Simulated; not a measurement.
# Ge2Fe4O8, a composed functional: a self-consistent calculation at fixed positions

Program: an electronic-structure code (development build), plane waves with its own PAW datasets. The cell is a slab in vacuum. It was generated, and needn't be a real material.

## Input

Lengths are in Å, energies in eV and positions fractional. Keys for the starting density, mixing and convergence are left out.

```yaml
crystal:
  lattice:
    - [6.19893, 0.0, 0.0]
    - [-3.026553, -5.161267, 0.0]
    - [0.0, 0.0, 20.64839943]
  atoms:
    - { symbol: Ge, position: [0.101872, 0.361781, 0.56880458] }
    - { symbol: Ge, position: [0.467603, 0.031746, 0.49918335] }
    - { symbol: Fe, position: [0.476687, 0.558212, 0.41165418] }
    - { symbol: Fe, position: [0.935437, 0.995961, 0.42160457] }
    - { symbol: Fe, position: [0.757096, 0.702208, 0.5322266] }
    - { symbol: Fe, position: [0.978558, 0.535114, 0.41642502] }
    - { symbol: O, position: [0.435965, 0.493872, 0.58613556] }
    - { symbol: O, position: [0.645956, 0.388092, 0.47542672] }
    - { symbol: O, position: [0.14747, 0.403182, 0.47022412] }
    - { symbol: O, position: [0.614194, 0.910712, 0.47322721] }
    - { symbol: O, position: [0.92148, 0.047028, 0.57463637] }
    - { symbol: O, position: [0.127653, 0.904068, 0.47602519] }
    - { symbol: O, position: [0.939174, 0.547724, 0.58044359] }
    - { symbol: O, position: [0.503527, 0.093724, 0.58834582] }
kpoints:
  mp_grid: { grid: [4, 4, 1], shift: [0.0, 0.5, 0.0] }
magnetization:
  spin_polarized: false
scf:
  occupations: { method: cold, width: 0.0317 }
  lower_state_search: "off"
hamiltonian:
  pseudopotentials: { kind: paw }
  xc:
    exchange: { pbe: { weight: 1.0, kappa: 1.014, mu: 0.213 } }
    correlation: { pbe: { weight: 1.0, beta: 0.0362 } }
efield:
  axis: 3
  dipole_correction: true
  amplitude: 0.13
basis:
  ecutwfc: 420
```

## Result

- Free energy: -31094.0442 eV per cell, -2221.0032 eV per atom (its zero depends on the PAW datasets)
- Energy extrapolated to zero smearing: -31094.0436 eV per cell
- Valence electrons: 140
- k-points at the start of the run: 8
- Spin: not polarised

Electrons near each atom are the smooth valence density's integral over a sphere (radii in Å: Ge 1.40, Fe 1.40, O 0.95). The spheres may overlap, only waves up to 11 Å⁻¹ are summed, and the values aren't ionic charges.

| Atom | Electrons |
|---|---|
| Ge 1 | 14.30 |
| Ge 2 | 14.98 |
| Fe 3 | 15.12 |
| Fe 4 | 15.44 |
| Fe 5 | 15.60 |
| Fe 6 | 15.29 |
| O 7 | 5.51 |
| O 8 | 5.61 |
| O 9 | 5.59 |
| O 10 | 5.96 |
| O 11 | 5.75 |
| O 12 | 5.62 |
| O 13 | 5.51 |
| O 14 | 5.38 |

Long-wave Fourier components of the smooth valence density, as its integral over the cell times exp(-iG·r), in electrons:

| h k l | d, Å | Re | Im |
|---|---|---|---|
| 0 0 1 | 20.648 | -127 | -6.90 |
| 0 0 2 | 10.324 | 93.2 | 11.3 |
| 0 0 3 | 6.883 | -48.3 | -11.9 |
| 1 0 0 | 5.347 | 10.5 | 12.2 |
| 1 -1 0 | 5.281 | 12.6 | 8.81 |
| 1 0 1 | 5.177 | -7.26 | -14.2 |
| 1 0 -1 | 5.177 | -9.97 | -9.10 |
| 0 0 4 | 5.162 | 5.28 | 8.95 |
| 0 1 0 | 5.161 | -13.2 | 6.56 |
| 1 -1 1 | 5.116 | -10.4 | -10.5 |
| 1 -1 -1 | 5.116 | -11.2 | -3.39 |
| 0 1 1 | 5.007 | 16.9 | -3.75 |
| 0 1 -1 | 5.007 | 3.21 | -8.84 |
| 1 0 2 | 4.748 | 1.46 | 14.0 |

This state isn't known to be the ground state.
